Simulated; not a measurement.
# F6KRb2Bi, a composed functional: a self-consistent calculation at fixed positions

Program: an electronic-structure code (development build), plane waves with its own PAW datasets. The cell is strained, with displaced atoms. It was generated, and needn't be a real material.

## Input

Lengths are in Å, energies in eV and positions fractional. Keys for the starting density, mixing and convergence are left out.

```yaml
crystal:
  lattice:
    - [0.022612, 4.479223, 4.662338]
    - [4.564096, -0.052107, 4.737057]
    - [4.499955, 4.4898, 0.012034]
  atoms:
    - { symbol: F, position: [0.780558, 0.237339, 0.22244] }
    - { symbol: F, position: [0.238478, 0.7358, 0.24332] }
    - { symbol: F, position: [0.233323, 0.724379, 0.784143] }
    - { symbol: F, position: [0.742814, 0.255601, 0.788296] }
    - { symbol: F, position: [0.240841, 0.238421, 0.788968] }
    - { symbol: F, position: [0.759895, 0.776225, 0.254169] }
    - { symbol: K, position: [0.506775, 0.511216, 0.485739] }
    - { symbol: Rb, position: [0.248973, 0.265168, 0.22918] }
    - { symbol: Rb, position: [0.745297, 0.76532, 0.742132] }
    - { symbol: Bi, position: [0.018665, 0.995203, 0.000805] }
kpoints:
  mp_grid: { grid: [2, 2, 2], shift: [0, 0, 0] }
magnetization:
  spin_polarized: false
scf:
  occupations: { method: fermi_dirac }
hamiltonian:
  pseudopotentials: { kind: paw }
  xc:
    exchange: pbe
    correlation: pbe
    exx: { coeff: 0.359, omega: 0.152 }
basis:
  ecutwfc: 420
```

## Result

The hybrid ran on the mesh above. Its free energy and density were then corrected to a 4×4×4 mesh, by adding the change that a PBE run showed between the two meshes.

- Free energy: -25340.0548 eV per cell, -2534.0055 eV per atom (its zero depends on the PAW datasets)
- Valence electrons: 84
- k-points at the start of the run: 8
- Spin: not polarised

Electrons near each atom are the smooth valence density's integral over a sphere (radii in Å: F 0.96, K 1.40, Rb 1.40, Bi 1.40). The spheres may overlap, only waves up to 11 Å⁻¹ are summed, and the values aren't ionic charges.

| Atom | Electrons |
|---|---|
| F 1 | 6.79 |
| F 2 | 6.80 |
| F 3 | 6.77 |
| F 4 | 6.76 |
| F 5 | 6.76 |
| F 6 | 6.76 |
| K 7 | 8.01 |
| Rb 8 | 7.44 |
| Rb 9 | 7.44 |
| Bi 10 | 12.81 |

Long-wave Fourier components of the smooth valence density, as its integral over the cell times exp(-iG·r), in electrons:

| h k l | d, Å | Re | Im |
|---|---|---|---|
| 0 1 0 | 5.353 | 4.53 | 0.68 |
| 1 1 1 | 5.272 | 7.72 | -0.99 |
| 0 0 1 | 5.254 | 10.8 | -1.00 |
| 1 0 0 | 5.240 | 7.01 | -1.12 |
| 1 1 0 | 4.693 | 18.2 | 1.99 |
| 0 1 1 | 4.520 | 17.9 | -4.05 |
| 1 0 1 | 4.510 | 18.2 | -4.39 |
| 1 2 1 | 3.286 | 11.8 | -1.07 |
| 0 1 -1 | 3.274 | 11.4 | -3.21 |
| 2 1 1 | 3.230 | 11.7 | -0.06 |
| 1 0 -1 | 3.225 | 11.9 | -1.84 |
| 1 -1 0 | 3.207 | 11.3 | 1.94 |
| 1 1 2 | 3.178 | 11.5 | -2.28 |
| 1 2 0 | 2.838 | -4.34 | 0.10 |

This state isn't known to be the ground state.
